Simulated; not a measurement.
# O8Hg6As2, PBEsol: a self-consistent calculation at fixed positions

Program: an electronic-structure code (development build), plane waves with its own PAW datasets. The cell is a known structure type with other elements put in, at an estimated volume. It was generated, and needn't be a real material.

## Input

Lengths are in Å, energies in eV and positions fractional. Keys for the starting density, mixing and convergence are left out.

```yaml
crystal:
  lattice:
    - [6.376096, 0.0, 0.0]
    - [0.0, 6.376096, 0.0]
    - [0.0, 0.0, 6.376096]
  atoms:
    - { symbol: O, position: [0.35, 0.35, 0.35] }
    - { symbol: O, position: [0.85, 0.15, 0.15] }
    - { symbol: O, position: [0.65, 0.65, 0.35] }
    - { symbol: O, position: [0.15, 0.85, 0.15] }
    - { symbol: O, position: [0.35, 0.65, 0.65] }
    - { symbol: O, position: [0.85, 0.85, 0.85] }
    - { symbol: O, position: [0.65, 0.35, 0.65] }
    - { symbol: O, position: [0.15, 0.15, 0.85] }
    - { symbol: Hg, position: [0.5, 0.25, 0.0] }
    - { symbol: Hg, position: [0.75, 0.0, 0.5] }
    - { symbol: Hg, position: [0.5, 0.75, 0.0] }
    - { symbol: Hg, position: [0.25, 0.0, 0.5] }
    - { symbol: Hg, position: [0.0, 0.5, 0.25] }
    - { symbol: Hg, position: [0.0, 0.5, 0.75] }
    - { symbol: As, position: [0.0, 0.0, 0.0] }
    - { symbol: As, position: [0.5, 0.5, 0.5] }
kpoints:
  mp_grid: { grid: [3, 3, 3], shift: [0.0, 0.0, 0.0] }
magnetization:
  spin_polarized: false
scf:
  occupations: { method: fermi_dirac }
  lower_state_search: "off"
hamiltonian:
  pseudopotentials: { kind: paw }
  xc: pbesol
basis:
  ecutwfc: 420
```

## Result

- Free energy: -96108.0409 eV per cell, -6006.7526 eV per atom (its zero depends on the PAW datasets)
- Energy extrapolated to zero smearing: -96107.9284 eV per cell
- Valence electrons: 198
- k-points at the start of the run: 4
- Spin: not polarised

Electrons near each atom are the smooth valence density's integral over a sphere (radii in Å: O 0.95, Hg 1.40, As 1.40). The spheres may overlap, only waves up to 11 Å⁻¹ are summed, and the values aren't ionic charges.

| Atom | Electrons |
|---|---|
| O 1 | 5.73 |
| O 2 | 5.73 |
| O 3 | 5.73 |
| O 4 | 5.73 |
| O 5 | 5.73 |
| O 6 | 5.73 |
| O 7 | 5.73 |
| O 8 | 5.73 |
| Hg 9 | 18.39 |
| Hg 10 | 18.39 |
| Hg 11 | 18.39 |
| Hg 12 | 18.39 |
| Hg 13 | 18.39 |
| Hg 14 | 18.39 |
| As 15 | 17.36 |
| As 16 | 17.36 |

Long-wave Fourier components of the smooth valence density, as its integral over the cell times exp(-iG·r), in electrons:

| h k l | d, Å | Re | Im |
|---|---|---|---|
| 0 1 1 | 4.509 | 6.71 | 0.00 |
| 0 1 -1 | 4.509 | 6.71 | 0.00 |
| 1 0 1 | 4.509 | 6.71 | 0.00 |
| 1 0 -1 | 4.509 | 6.71 | 0.00 |
| 1 1 0 | 4.509 | 6.71 | 0.00 |
| 1 -1 0 | 4.509 | 6.71 | 0.00 |
| 0 0 2 | 3.188 | 35.2 | 0.00 |
| 0 2 0 | 3.188 | 35.2 | 0.00 |
| 2 0 0 | 3.188 | 35.2 | 0.00 |
| 0 1 2 | 2.852 | 47.8 | 0.00 |
| 0 1 -2 | 2.852 | 47.8 | 0.00 |
| 0 2 1 | 2.852 | -47.8 | 0.00 |
| 0 2 -1 | 2.852 | -47.8 | 0.00 |
| 1 0 2 | 2.852 | -47.8 | 0.00 |

This state isn't known to be the ground state.
